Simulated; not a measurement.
# In2Se4Cd, PBE: a self-consistent calculation at fixed positions

Program: an electronic-structure code (development build), plane waves with its own PAW datasets. The cell is a crystal's, with a point defect. It was generated, and needn't be a real material.

## Input

Lengths are in Å, energies in eV and positions fractional. Keys for the starting density, mixing and convergence are left out.

```yaml
crystal:
  lattice:
    - [-0.043337, 5.710274, 0.080823]
    - [5.79983, -0.043337, 0.003179]
    - [2.874993, 2.750739, -5.871448]
  atoms:
    - { symbol: In, position: [0.370777, 0.409139, 0.71773] }
    - { symbol: Se, position: [0.594381, 0.093365, 0.276555] }
    - { symbol: Se, position: [0.916101, 0.862463, 0.724591] }
    - { symbol: Se, position: [0.140783, 0.6509, 0.255885] }
    - { symbol: Cd, position: [0.000648, 0.012631, 0.997011] }
    - { symbol: Se, position: [0.744965, 0.258645, 0.498447] }
    - { symbol: In, position: [0.493042, 0.499035, 0.99489] }
kpoints:
  mp_grid: { grid: [4, 4, 3], shift: [0.0, 0.5, 0.0] }
magnetization:
  spin_polarized: false
scf:
  occupations: { method: fermi_dirac }
  lower_state_search: "off"
hamiltonian:
  pseudopotentials: { kind: paw }
  xc: pbe
basis:
  ecutwfc: 420
```

## Result

- Free energy: -41325.8437 eV per cell, -5903.6920 eV per atom (its zero depends on the PAW datasets)
- Energy extrapolated to zero smearing: -41325.7795 eV per cell
- Valence electrons: 110
- k-points at the start of the run: 24
- Spin: not polarised

Electrons near each atom are the smooth valence density's integral over a sphere (radii in Å: In 1.40, Se 1.40, Cd 1.40). The spheres may overlap, only waves up to 11 Å⁻¹ are summed, and the values aren't ionic charges.

| Atom | Electrons |
|---|---|
| In 1 | 11.59 |
| Se 2 | 14.96 |
| Se 3 | 14.94 |
| Se 4 | 14.98 |
| Cd 5 | 18.90 |
| Se 6 | 14.94 |
| In 7 | 11.58 |

Long-wave Fourier components of the smooth valence density, as its integral over the cell times exp(-iG·r), in electrons:

| h k l | d, Å | Re | Im |
|---|---|---|---|
| 0 0 1 | 5.912 | 7.14 | -2.89 |
| 0 1 0 | 5.210 | 9.52 | -6.68 |
| 0 1 1 | 5.204 | 4.86 | 9.52 |
| 1 0 0 | 5.198 | 8.41 | 9.51 |
| 1 0 1 | 5.085 | 5.89 | -7.37 |
| 1 -1 0 | 4.099 | 8.18 | -2.32 |
| 1 1 1 | 4.038 | 14.8 | -0.92 |
| 1 -1 -1 | 3.399 | 32.2 | -40.1 |
| 1 1 0 | 3.367 | 36.4 | 40.5 |
| 1 -1 1 | 3.339 | 34.2 | 45.1 |
| 1 1 2 | 3.302 | 34.0 | -41.5 |
| 1 0 -1 | 3.287 | 9.74 | -18.7 |
| 0 1 -1 | 3.262 | 6.78 | 12.4 |
| 0 1 2 | 3.257 | 4.95 | -17.1 |

This state isn't known to be the ground state.
